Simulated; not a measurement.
# Y2C2O5, a composed functional: a self-consistent calculation at fixed positions

Program: an electronic-structure code (development build), plane waves with its own PAW datasets. The cell is a crystal's, with a point defect. It was generated, and needn't be a real material.

## Input

Lengths are in Å, energies in eV and positions fractional. Keys for the starting density, mixing and convergence are left out.

```yaml
crystal:
  lattice:
    - [2.445597, 4.342741, -0.103835]
    - [-2.409903, 4.322133, -0.068406]
    - [-0.050176, -2.995727, 5.387579]
  atoms:
    - { symbol: "Y", position: [0.00933, 0.010569, 0.002813] }
    - { symbol: "Y", position: [0.478274, 0.493876, 0.500778] }
    - { symbol: C, position: [0.257465, 0.260964, 0.778056] }
    - { symbol: C, position: [0.749049, 0.770703, 0.267077] }
    - { symbol: O, position: [0.530499, 0.978317, 0.766681] }
    - { symbol: O, position: [0.260773, 0.490536, 0.739206] }
    - { symbol: O, position: [0.985277, 0.234141, 0.744327] }
    - { symbol: O, position: [0.5051, 0.97916, 0.243247] }
    - { symbol: O, position: [0.737934, 0.472099, 0.222635] }
kpoints:
  mp_grid: { grid: [5, 5, 4], shift: [0.5, 0.5, 0.5] }
magnetization:
  spin_polarized: false
scf:
  occupations: { method: cold, width: 0.1353 }
  lower_state_search: "off"
hamiltonian:
  pseudopotentials: { kind: paw }
  xc: { exchange: rpbe, correlation: lyp }
total_charge: 2
basis:
  ecutwfc: 420
```

## Result

- Free energy: -11087.1083 eV per cell, -1231.9009 eV per atom (its zero depends on the PAW datasets)
- Energy extrapolated to zero smearing: -11087.1083 eV per cell
- Valence electrons: 58
- k-points at the start of the run: 50
- Spin: not polarised

Electrons near each atom are the smooth valence density's integral over a sphere (radii in Å: Y 1.40, C 1.06, O 0.95). The spheres may overlap, only waves up to 11 Å⁻¹ are summed, and the values aren't ionic charges.

| Atom | Electrons |
|---|---|
| Y 1 | 8.84 |
| Y 2 | 8.65 |
| C 3 | 5.50 |
| C 4 | 5.51 |
| O 5 | 5.91 |
| O 6 | 6.01 |
| O 7 | 5.90 |
| O 8 | 6.28 |
| O 9 | 5.83 |

Long-wave Fourier components of the smooth valence density, as its integral over the cell times exp(-iG·r), in electrons:

| h k l | d, Å | Re | Im |
|---|---|---|---|
| 0 0 1 | 5.327 | 1.38 | 5.25 |
| 1 1 -1 | 4.222 | 5.11 | -3.01 |
| 1 0 0 | 4.074 | -5.66 | 0.60 |
| 0 1 0 | 4.074 | 0.66 | -5.45 |
| 1 0 -1 | 3.803 | -1.90 | -3.58 |
| 1 1 0 | 3.745 | 0.07 | -3.92 |
| 0 1 -1 | 3.743 | 3.64 | -0.57 |
| 1 1 -2 | 2.996 | 22.6 | 6.25 |
| 0 1 1 | 2.891 | 17.9 | -0.80 |
| 1 0 1 | 2.865 | 20.3 | 5.03 |
| 0 0 2 | 2.663 | -14.7 | -0.85 |
| 1 0 -2 | 2.594 | 3.69 | -1.44 |
| 0 1 -2 | 2.557 | -0.16 | 0.88 |
| 1 1 1 | 2.524 | -4.69 | -2.24 |

This state isn't known to be the ground state.
